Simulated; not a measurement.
# Ba2W2O8, PBE: a self-consistent calculation at fixed positions

Program: an electronic-structure code (development build), plane waves with its own PAW datasets. The cell is a known structure type with other elements put in, at an estimated volume. It was generated, and needn't be a real material.

## Input

Lengths are in Å, energies in eV and positions fractional. Keys for the starting density, mixing and convergence are left out.

```yaml
crystal:
  lattice:
    - [0.0, 5.448516, 0.0]
    - [5.448516, 0.0, 0.0]
    - [2.724258, 2.724258, -5.911683]
  atoms:
    - { symbol: Ba, position: [0.875, 0.625, 0.75] }
    - { symbol: Ba, position: [0.125, 0.375, 0.25] }
    - { symbol: W, position: [0.375, 0.125, 0.75] }
    - { symbol: W, position: [0.625, 0.875, 0.25] }
    - { symbol: O, position: [0.21999, 0.36066, 0.58272] }
    - { symbol: O, position: [0.86066, 0.19729, 0.08272] }
    - { symbol: O, position: [0.69729, 0.05662, 0.58272] }
    - { symbol: O, position: [0.55662, 0.71999, 0.08272] }
    - { symbol: O, position: [0.78001, 0.63934, 0.41728] }
    - { symbol: O, position: [0.13934, 0.80271, 0.91728] }
    - { symbol: O, position: [0.30271, 0.94338, 0.41728] }
    - { symbol: O, position: [0.44338, 0.28001, 0.91728] }
kpoints:
  mp_grid: { grid: [4, 4, 3], shift: [0.0, 0.0, 0.0] }
magnetization:
  spin_polarized: false
scf:
  occupations: { method: gaussian, width: 0.2055 }
  lower_state_search: "off"
hamiltonian:
  pseudopotentials: { kind: paw }
  xc: pbe
basis:
  ecutwfc: 420
```

## Result

- Free energy: -37218.9366 eV per cell, -3101.5780 eV per atom (its zero depends on the PAW datasets)
- Energy extrapolated to zero smearing: -37218.9366 eV per cell
- Valence electrons: 96
- k-points at the start of the run: 26
- Spin: not polarised

Electrons near each atom are the smooth valence density's integral over a sphere (radii in Å: Ba 1.40, W 1.40, O 0.95). The spheres may overlap, only waves up to 11 Å⁻¹ are summed, and the values aren't ionic charges.

| Atom | Electrons |
|---|---|
| Ba 1 | 7.52 |
| Ba 2 | 7.52 |
| W 3 | 13.54 |
| W 4 | 13.54 |
| O 5 | 5.74 |
| O 6 | 5.74 |
| O 7 | 5.74 |
| O 8 | 5.74 |
| O 9 | 5.74 |
| O 10 | 5.74 |
| O 11 | 5.74 |
| O 12 | 5.74 |

Long-wave Fourier components of the smooth valence density, as its integral over the cell times exp(-iG·r), in electrons:

| h k l | d, Å | Re | Im |
|---|---|---|---|
| 0 1 0 | 4.948 | 10.4 | 0.00 |
| 0 1 1 | 4.948 | 10.4 | 0.00 |
| 1 0 0 | 4.948 | -10.4 | 0.00 |
| 1 0 1 | 4.948 | 10.4 | 0.00 |
| 1 1 0 | 3.228 | -24.0 | 0.00 |
| 1 1 2 | 3.228 | 24.0 | 0.00 |
| 1 -1 1 | 3.228 | 24.0 | 0.00 |
| 1 -1 -1 | 3.228 | -24.0 | 0.00 |
| 0 1 2 | 3.193 | -11.9 | 0.00 |
| 0 1 -1 | 3.193 | -11.9 | 0.00 |
| 1 0 2 | 3.193 | 11.9 | 0.00 |
| 1 0 -1 | 3.193 | -11.9 | 0.00 |
| 0 0 2 | 2.956 | -2.87 | 0.00 |
| 0 2 1 | 2.724 | -3.71 | 0.00 |

This state isn't known to be the ground state.
